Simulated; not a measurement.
# Ga4Zr2, PBE: a self-consistent calculation at fixed positions

Program: an electronic-structure code (development build), plane waves with its own PAW datasets. The cell is strained, with displaced atoms. It was generated, and needn't be a real material.

## Input

Lengths are in Å, energies in eV and positions fractional. Keys for the starting density, mixing and convergence are left out.

```yaml
crystal:
  lattice:
    - [0.016769, 4.021832, -0.001138]
    - [6.45068, -1.983848, -0.015922]
    - [0.010546, 0.001175, -4.146416]
  atoms:
    - { symbol: Ga, position: [0.013212, 0.996434, 0.02247] }
    - { symbol: Ga, position: [0.158509, 0.386267, 0.517086] }
    - { symbol: Ga, position: [0.804572, 0.623689, 0.532967] }
    - { symbol: Ga, position: [0.465973, 0.019079, 0.55669] }
    - { symbol: Zr, position: [0.378253, 0.727609, 0.001694] }
    - { symbol: Zr, position: [0.68314, 0.28346, 0.970808] }
kpoints:
  mp_grid: { grid: [5, 3, 4], shift: [0.5, 0.0, 0.5] }
magnetization:
  spin_polarized: false
scf:
  occupations: { method: fermi_dirac, width: 0.1182 }
  lower_state_search: "off"
hamiltonian:
  pseudopotentials: { kind: paw }
  xc: pbe
basis:
  ecutwfc: 420
```

## Result

- Free energy: -23501.8383 eV per cell, -3916.9731 eV per atom (its zero depends on the PAW datasets)
- Energy extrapolated to zero smearing: -23501.7817 eV per cell
- Valence electrons: 76
- k-points at the start of the run: 30
- Spin: not polarised

Electrons near each atom are the smooth valence density's integral over a sphere (radii in Å: Ga 1.40, Zr 1.40). The spheres may overlap, only waves up to 11 Å⁻¹ are summed, and the values aren't ionic charges.

| Atom | Electrons |
|---|---|
| Ga 1 | 12.31 |
| Ga 2 | 12.24 |
| Ga 3 | 12.21 |
| Ga 4 | 12.28 |
| Zr 5 | 10.14 |
| Zr 6 | 10.20 |

Long-wave Fourier components of the smooth valence density, as its integral over the cell times exp(-iG·r), in electrons:

| h k l | d, Å | Re | Im |
|---|---|---|---|
| 0 1 0 | 6.459 | 2.69 | -0.49 |
| 0 0 1 | 4.146 | -4.19 | 6.92 |
| 1 0 0 | 3.849 | 0.65 | -0.25 |
| 1 -1 0 | 3.831 | -4.35 | -1.85 |
| 0 1 1 | 3.497 | 13.5 | 0.70 |
| 0 1 -1 | 3.481 | 11.4 | 1.63 |
| 0 2 0 | 3.229 | 8.02 | -1.06 |
| 1 1 0 | 2.951 | -6.62 | -5.17 |
| 1 -2 0 | 2.927 | -5.10 | -8.99 |
| 1 0 1 | 2.824 | 1.61 | -2.13 |
| 1 0 -1 | 2.818 | 4.29 | 4.87 |
| 1 -1 -1 | 2.815 | 1.85 | 6.23 |
| 1 -1 1 | 2.812 | 6.28 | -1.86 |
| 0 2 1 | 2.554 | -8.23 | 3.77 |

This state isn't known to be the ground state.
